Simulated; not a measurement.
# AuLi2O2, PBE: a self-consistent calculation at fixed positions

Program: an electronic-structure code (development build), plane waves with its own PAW datasets. The cell is a known structure type with other elements put in, then strained and with its atoms displaced. It was generated, and needn't be a real material.

## Input

Lengths are in Å, energies in eV and positions fractional. Keys for the starting density, mixing and convergence are left out.

```yaml
crystal:
  lattice:
    - [0.00033, 2.905839, 0.027004]
    - [3.950981, 0.000445, 0.016373]
    - [1.955914, 1.409288, -4.663683]
  atoms:
    - { symbol: Au, position: [0.980312, 0.483185, 0.009046] }
    - { symbol: Li, position: [0.245594, 0.797089, 0.417653] }
    - { symbol: Li, position: [0.69765, 0.223793, 0.574605] }
    - { symbol: O, position: [0.393438, 0.364414, 0.286624] }
    - { symbol: O, position: [0.642655, 0.664384, 0.687655] }
kpoints:
  mp_grid: { grid: [6, 5, 4], shift: [0.0, 0.0, 0.5] }
magnetization:
  spin_polarized: false
scf:
  occupations: { method: fermi_dirac }
  lower_state_search: "off"
hamiltonian:
  pseudopotentials: { kind: paw }
  xc: pbe
basis:
  ecutwfc: 420
```

## Result

- Free energy: -14692.7334 eV per cell, -2938.5467 eV per atom (its zero depends on the PAW datasets)
- Energy extrapolated to zero smearing: -14692.6867 eV per cell
- Valence electrons: 37
- k-points at the start of the run: 60
- Spin: not polarised

Electrons near each atom are the smooth valence density's integral over a sphere (radii in Å: Au 1.40, Li 1.40, O 0.95). The spheres may overlap, only waves up to 11 Å⁻¹ are summed, and the values aren't ionic charges.

| Atom | Electrons |
|---|---|
| Au 1 | 18.45 |
| Li 2 | 3.65 |
| Li 3 | 3.63 |
| O 4 | 5.83 |
| O 5 | 5.72 |

Long-wave Fourier components of the smooth valence density, as its integral over the cell times exp(-iG·r), in electrons:

| h k l | d, Å | Re | Im |
|---|---|---|---|
| 0 0 1 | 4.685 | 7.82 | -1.21 |
| 0 1 0 | 3.651 | -18.3 | -0.93 |
| 0 1 1 | 3.630 | -18.2 | -0.68 |
| 1 0 0 | 2.790 | 4.34 | 1.94 |
| 1 0 1 | 2.761 | 5.84 | 0.59 |
| 0 1 -1 | 2.460 | -4.34 | -2.60 |
| 0 1 2 | 2.440 | -4.44 | 0.63 |
| 0 0 2 | 2.342 | 5.03 | -1.89 |
| 1 1 1 | 2.341 | -4.89 | -2.89 |
| 1 -1 0 | 2.341 | -4.92 | -1.11 |
| 1 0 -1 | 2.147 | 15.7 | 0.58 |
| 1 1 0 | 2.111 | -5.73 | -1.21 |
| 1 0 2 | 2.108 | 16.5 | 0.88 |
| 1 -1 -1 | 2.102 | -5.97 | 0.19 |

This state isn't known to be the ground state.
